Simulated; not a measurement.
# NiMn3N, a composed functional: a self-consistent calculation at fixed positions

Program: an electronic-structure code (development build), plane waves with its own PAW datasets. The cell is strained, with displaced atoms. It was generated, and needn't be a real material.

## Input

Lengths are in Å, energies in eV and positions fractional. Keys for the starting density, mixing and convergence are left out.

```yaml
crystal:
  lattice:
    - [3.831672, 0.001211, 0.00462]
    - [0.001211, 3.820958, -0.000376]
    - [0.00462, -0.000376, 3.82251]
  atoms:
    - { symbol: Ni, position: [0.996513, 0.991192, 0.00292] }
    - { symbol: Mn, position: [0.010859, 0.503445, 0.502045] }
    - { symbol: Mn, position: [0.501532, 0.995793, 0.50683] }
    - { symbol: Mn, position: [0.495345, 0.490805, 0.991121] }
    - { symbol: "N", position: [0.500123, 0.504079, 0.507151] }
kpoints:
  mp_grid: { grid: [5, 5, 5], shift: [0.5, 0.5, 0.0] }
magnetization:
  spin_polarized: false
scf:
  occupations: { method: methfessel_paxton, width: 0.2235 }
  lower_state_search: "off"
hamiltonian:
  pseudopotentials: { kind: paw }
  xc: { exchange: { b88: 0.51, slater: 0.49 }, correlation: pbesol }
basis:
  ecutwfc: 420
```

## Result

- Free energy: -17775.6267 eV per cell, -3555.1253 eV per atom (its zero depends on the PAW datasets)
- Energy extrapolated to zero smearing: -17775.6340 eV per cell
- Valence electrons: 68
- k-points at the start of the run: 63
- Spin: not polarised

Electrons near each atom are the smooth valence density's integral over a sphere (radii in Å: Ni 1.38, Mn 1.40, N 1.02). The spheres may overlap, only waves up to 11 Å⁻¹ are summed, and the values aren't ionic charges.

| Atom | Electrons |
|---|---|
| Ni 1 | 17.56 |
| Mn 2 | 15.15 |
| Mn 3 | 15.16 |
| Mn 4 | 15.17 |
| N 5 | 5.26 |

Long-wave Fourier components of the smooth valence density, as the integral over the cell of the density times exp(-iG·r), in electrons:

| h k l | d, Å | Re | Im |
|---|---|---|---|
| 1 0 0 | 3.832 | -0.62 | -0.72 |
| 0 0 1 | 3.822 | -0.60 | 1.23 |
| 0 1 0 | 3.821 | -0.59 | 0.82 |
| 1 0 1 | 2.709 | 6.22 | -0.65 |
| 1 1 0 | 2.707 | 6.13 | 2.48 |
| 1 -1 0 | 2.705 | 6.17 | 0.19 |
| 1 0 -1 | 2.703 | 6.16 | 1.80 |
| 0 1 -1 | 2.703 | 6.15 | 0.23 |
| 0 1 1 | 2.702 | 6.20 | -1.03 |
| 1 1 1 | 2.211 | 33.3 | 0.96 |
| 1 -1 1 | 2.210 | 33.4 | -1.45 |
| 1 1 -1 | 2.207 | 33.3 | 1.13 |
| 1 -1 -1 | 2.206 | 33.4 | -1.27 |
| 2 0 0 | 1.916 | 33.2 | -0.26 |

This state isn't known to be the ground state. Spin polarisation was switched off, and a magnetic state may lie much lower.
